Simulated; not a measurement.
# SnLuPd2, PBE: a self-consistent calculation at fixed positions

Program: an electronic-structure code (development build), plane waves with its own PAW datasets. The cell is strained, with displaced atoms. It was generated, and needn't be a real material.

## Input

Lengths are in Å, energies in eV and positions fractional. Keys for the starting density, mixing and convergence are left out.

```yaml
crystal:
  lattice:
    - [-0.02704, 3.286315, 3.368299]
    - [3.248354, -0.01671, 3.357969]
    - [3.284938, 3.312569, -0.053294]
  atoms:
    - { symbol: Sn, position: [0.504998, 0.497326, 0.493403] }
    - { symbol: Lu, position: [0.001418, 0.007289, 0.004001] }
    - { symbol: Pd, position: [0.249349, 0.260804, 0.251322] }
    - { symbol: Pd, position: [0.755493, 0.737656, 0.742219] }
kpoints:
  mp_grid: { grid: [5, 5, 5], shift: [0.0, 0.0, 0.5] }
magnetization:
  spin_polarized: false
scf:
  occupations: { method: fermi_dirac }
  lower_state_search: "off"
hamiltonian:
  pseudopotentials: { kind: paw }
  xc: pbe
basis:
  ecutwfc: 420
```

## Result

- Free energy: -34705.7175 eV per cell, -8676.4294 eV per atom (its zero depends on the PAW datasets)
- Energy extrapolated to zero smearing: -34705.6912 eV per cell
- Valence electrons: 75
- k-points at the start of the run: 63
- Spin: not polarised

Electrons near each atom are the smooth valence density's integral over a sphere (radii in Å: Sn 1.40, Lu 1.40, Pd 1.40). The spheres may overlap, only waves up to 11 Å⁻¹ are summed, and the values aren't ionic charges.

| Atom | Electrons |
|---|---|
| Sn 1 | 12.35 |
| Lu 2 | 23.00 |
| Pd 3 | 17.38 |
| Pd 4 | 17.38 |

Long-wave Fourier components of the smooth valence density, as its integral over the cell times exp(-iG·r), in electrons:

| h k l | d, Å | Re | Im |
|---|---|---|---|
| 0 0 1 | 3.884 | 8.88 | -0.92 |
| 1 0 0 | 3.843 | 10.2 | 0.13 |
| 0 1 0 | 3.827 | 7.62 | -1.07 |
| 1 1 1 | 3.803 | 11.8 | -1.79 |
| 1 1 0 | 3.389 | 1.86 | -0.88 |
| 1 0 1 | 3.308 | 1.85 | -0.66 |
| 0 1 1 | 3.280 | 1.93 | -1.40 |
| 0 1 -1 | 2.382 | 39.7 | -0.75 |
| 1 0 -1 | 2.380 | 39.7 | -0.89 |
| 2 1 1 | 2.352 | 39.1 | -1.41 |
| 1 2 1 | 2.335 | 38.6 | -1.26 |
| 1 1 2 | 2.332 | 38.7 | -0.53 |
| 1 -1 0 | 2.326 | 38.7 | -0.14 |
| 1 1 -1 | 2.052 | 7.08 | -0.07 |

This state isn't known to be the ground state.
